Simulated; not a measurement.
# NiO2, r2SCAN: a self-consistent calculation at fixed positions

Program: an electronic-structure code (development build), plane waves with its own PAW datasets. The cell is a crystal's, with a point defect. It was generated, and needn't be a real material.

## Input

Lengths are in Å, energies in eV and positions fractional. Keys for the starting density, mixing and convergence are left out.

```yaml
crystal:
  lattice:
    - [-2.087986, 4.175827, 2.088355]
    - [2.089825, 0.000402, 2.089391]
    - [2.091433, 2.09024, -0.001206]
  atoms:
    - { symbol: Ni, position: [0.005725, 0.011037, 0.007587] }
    - { symbol: O, position: [0.261682, 0.734224, 0.531314] }
    - { symbol: O, position: [0.746114, 0.270856, 0.471511] }
kpoints:
  mp_grid: { grid: [4, 7, 7], shift: [0.0, 0.0, 0.0] }
magnetization:
  spin_polarized: true
scf:
  occupations: { method: gaussian, width: 0.0295 }
hamiltonian:
  pseudopotentials: { kind: paw }
  xc: r2scan
basis:
  ecutwfc: 500
```

## Result

- Free energy: -6977.6367 eV per cell, -2325.8789 eV per atom (its zero depends on the PAW datasets)
- Energy extrapolated to zero smearing: -6977.6367 eV per cell
- Valence electrons: 30
- k-points at the start of the run: 99
- Spin: collinear
- Total spin moment of the cell: about 0.0 μB

Electrons near each atom are the smooth valence density's integral over a sphere (radii in Å: Ni 1.38, O 0.95). The spheres may overlap, only waves up to 11 Å⁻¹ are summed, and the values aren't ionic charges. The spin moments are the program's own, from other spheres that don't overlap.

| Atom | Electrons | Spin moment, μB |
|---|---|---|
| Ni 1 | 17.46 | 0.19 |
| O 2 | 5.38 | 0.23 |
| O 3 | 5.37 | -0.42 |

Long-wave Fourier components of the smooth valence density, as its integral over the cell times exp(-iG·r), in electrons:

| h k l | d, Å | Re | Im |
|---|---|---|---|
| 1 0 0 | 4.823 | 15.1 | -0.56 |
| 1 0 1 | 2.521 | 13.9 | -1.08 |
| 0 1 1 | 2.521 | 11.6 | -1.42 |
| 0 1 0 | 2.520 | 11.3 | -0.82 |
| 0 0 1 | 2.415 | 4.77 | -0.51 |
| 1 1 1 | 2.413 | 4.56 | -1.47 |
| 1 -1 0 | 2.412 | 4.73 | 0.47 |
| 2 0 0 | 2.412 | 4.69 | -0.51 |
| 1 -1 -1 | 2.090 | 16.9 | 0.88 |
| 1 1 0 | 2.090 | 16.9 | -1.39 |
| 2 0 1 | 2.089 | 16.7 | -1.64 |
| 1 0 -1 | 1.919 | 9.30 | 0.14 |
| 2 1 1 | 1.917 | 10.8 | -1.97 |
| 2 -1 0 | 1.917 | 11.2 | -0.06 |

This state isn't known to be the ground state.
